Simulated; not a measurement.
# Se8Au8, PBE: a self-consistent calculation at fixed positions

Program: an electronic-structure code (development build), plane waves with its own PAW datasets. The cell is a slab in vacuum. It was generated, and needn't be a real material.

## Input

Lengths are in Å, energies in eV and positions fractional. Keys for the starting density, mixing and convergence are left out.

```yaml
crystal:
  lattice:
    - [8.308017, 0.0, 0.0]
    - [0.042341, 3.574019, 0.0]
    - [0.0, 0.0, 25.21160223]
  atoms:
    - { symbol: Se, position: [0.341364, 0.253977, 0.31089585] }
    - { symbol: Se, position: [0.502022, 0.708592, 0.53396651] }
    - { symbol: Se, position: [0.812433, 0.219964, 0.46463604] }
    - { symbol: Se, position: [0.984757, 0.692251, 0.68910415] }
    - { symbol: Se, position: [0.763593, 0.22116, 0.33467768] }
    - { symbol: Se, position: [0.941335, 0.717029, 0.56006217] }
    - { symbol: Se, position: [0.38565, 0.22584, 0.43704014] }
    - { symbol: Se, position: [0.563164, 0.663565, 0.65717423] }
    - { symbol: Au, position: [0.05242, 0.25267, 0.32451718] }
    - { symbol: Au, position: [0.211619, 0.701305, 0.54597791] }
    - { symbol: Au, position: [0.106392, 0.224395, 0.45247695] }
    - { symbol: Au, position: [0.276963, 0.672261, 0.67424861] }
    - { symbol: Au, position: [0.800561, 0.721015, 0.40109577] }
    - { symbol: Au, position: [0.957576, 0.198727, 0.62401269] }
    - { symbol: Au, position: [0.360505, 0.728542, 0.3697048] }
    - { symbol: Au, position: [0.538039, 0.193004, 0.59354846] }
kpoints:
  mp_grid: { grid: [2, 5, 1], shift: [0.0, 0.0, 0.0] }
magnetization:
  spin_polarized: false
scf:
  occupations: { method: fermi_dirac }
hamiltonian:
  pseudopotentials: { kind: paw }
  xc: pbe
basis:
  ecutwfc: 420
efield:
  axis: 3
  dipole_correction: true
```

## Result

- Free energy: -148946.3372 eV per cell, -9309.1461 eV per atom (its zero depends on the PAW datasets)
- Energy extrapolated to zero smearing: -148946.3296 eV per cell
- Valence electrons: 280
- k-points at the start of the run: 6
- Spin: not polarised

Electrons near each atom are the smooth valence density's integral over a sphere (radii in Å: Se 1.40, Au 1.40). The spheres may overlap, only waves up to 11 Å⁻¹ are summed, and the values aren't ionic charges.

| Atom | Electrons |
|---|---|
| Se 1 | 15.41 |
| Se 2 | 15.38 |
| Se 3 | 15.26 |
| Se 4 | 15.18 |
| Se 5 | 15.16 |
| Se 6 | 15.41 |
| Se 7 | 15.25 |
| Se 8 | 15.28 |
| Au 9 | 17.88 |
| Au 10 | 18.02 |
| Au 11 | 17.94 |
| Au 12 | 17.86 |
| Au 13 | 18.10 |
| Au 14 | 18.13 |
| Au 15 | 18.21 |
| Au 16 | 18.23 |

Long-wave Fourier components of the smooth valence density, as the integral over the cell of the density times exp(-iG·r), in electrons:

| h k l | d, Å | Re | Im |
|---|---|---|---|
| 0 0 1 | 25.212 | -200 | -2.12 |
| 0 0 2 | 12.606 | 35.4 | 0.48 |
| 0 0 3 | 8.404 | 68.4 | 3.69 |
| 1 0 0 | 8.307 | 13.7 | -20.1 |
| 1 0 1 | 7.890 | -8.55 | 10.9 |
| 1 0 -1 | 7.890 | -5.74 | 9.21 |
| 1 0 2 | 6.937 | -3.10 | 9.05 |
| 1 0 -2 | 6.937 | -3.47 | 3.15 |
| 0 0 4 | 6.303 | -53.2 | -5.67 |
| 1 0 3 | 5.908 | 5.38 | -13.3 |
| 1 0 -3 | 5.908 | 0.64 | 2.55 |
| 0 0 5 | 5.042 | -11.9 | 3.09 |
| 1 0 4 | 5.021 | 3.85 | -4.23 |
| 1 0 -4 | 5.021 | 11.6 | -20.9 |

This state isn't known to be the ground state.
